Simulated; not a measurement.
# F6Ag2Cs2, PBE: a self-consistent calculation at fixed positions

Program: an electronic-structure code (development build), plane waves with its own PAW datasets. The cell is strained, with displaced atoms. It was generated, and needn't be a real material.

## Input

Lengths are in Å, energies in eV and positions fractional. Keys for the starting density, mixing and convergence are left out.

```yaml
crystal:
  lattice:
    - [-3.264735, 3.256151, 4.180209]
    - [3.248566, -3.261161, 4.17171]
    - [3.208577, 3.205004, -4.184025]
  atoms:
    - { symbol: F, position: [0.716719, 0.2399, 0.95058] }
    - { symbol: F, position: [0.223453, 0.268057, 0.518404] }
    - { symbol: F, position: [0.273236, 0.762694, 0.041922] }
    - { symbol: F, position: [0.758777, 0.726928, 0.495893] }
    - { symbol: Ag, position: [0.508871, 0.994584, 0.481223] }
    - { symbol: Ag, position: [0.005072, 0.491995, 0.498594] }
    - { symbol: Cs, position: [0.261287, 0.246886, 0.991076] }
    - { symbol: Cs, position: [0.758116, 0.747648, 0.982748] }
    - { symbol: F, position: [0.733425, 0.224823, 0.482636] }
    - { symbol: F, position: [0.25762, 0.729765, 0.496805] }
kpoints:
  mp_grid: { grid: [4, 4, 4], shift: [0.5, 0.0, 0.0] }
magnetization:
  spin_polarized: false
scf:
  occupations: { method: fermi_dirac, width: 0.0498 }
  lower_state_search: "off"
hamiltonian:
  pseudopotentials: { kind: paw }
  xc: pbe
basis:
  ecutwfc: 420
```

## Result

- Free energy: -31374.1586 eV per cell, -3137.4159 eV per atom (its zero depends on the PAW datasets)
- Energy extrapolated to zero smearing: -31374.1501 eV per cell
- Valence electrons: 98
- k-points at the start of the run: 32
- Spin: not polarised

Electrons near each atom are the smooth valence density's integral over a sphere (radii in Å: F 0.96, Ag 1.40, Cs 1.40). The spheres may overlap, only waves up to 11 Å⁻¹ are summed, and the values aren't ionic charges.

| Atom | Electrons |
|---|---|
| F 1 | 6.65 |
| F 2 | 6.67 |
| F 3 | 6.69 |
| F 4 | 6.65 |
| Ag 5 | 18.25 |
| Ag 6 | 18.02 |
| Cs 7 | 6.71 |
| Cs 8 | 6.71 |
| F 9 | 6.73 |
| F 10 | 6.67 |

Long-wave Fourier components of the smooth valence density, as its integral over the cell times exp(-iG·r), in electrons:

| h k l | d, Å | Re | Im |
|---|---|---|---|
| 1 0 -1 | 5.118 | -0.58 | -2.35 |
| 0 1 -1 | 5.113 | -1.24 | 2.09 |
| 1 0 0 | 5.107 | -1.92 | 0.36 |
| 0 1 0 | 5.098 | -0.55 | -0.25 |
| 1 -1 0 | 4.607 | -33.0 | 3.26 |
| 0 0 1 | 4.528 | -33.3 | -1.03 |
| 1 1 -1 | 4.176 | 32.6 | -0.56 |
| 1 -1 1 | 3.230 | 22.6 | -1.74 |
| 1 -1 -1 | 3.228 | 21.8 | -8.11 |
| 2 0 -1 | 3.097 | -21.0 | 6.24 |
| 0 2 -1 | 3.091 | -21.1 | 3.48 |
| 1 1 -2 | 3.075 | -20.5 | 2.95 |
| 1 1 0 | 3.064 | -21.2 | 1.64 |
| 2 -1 -1 | 2.749 | -4.79 | 1.11 |

This state isn't known to be the ground state.
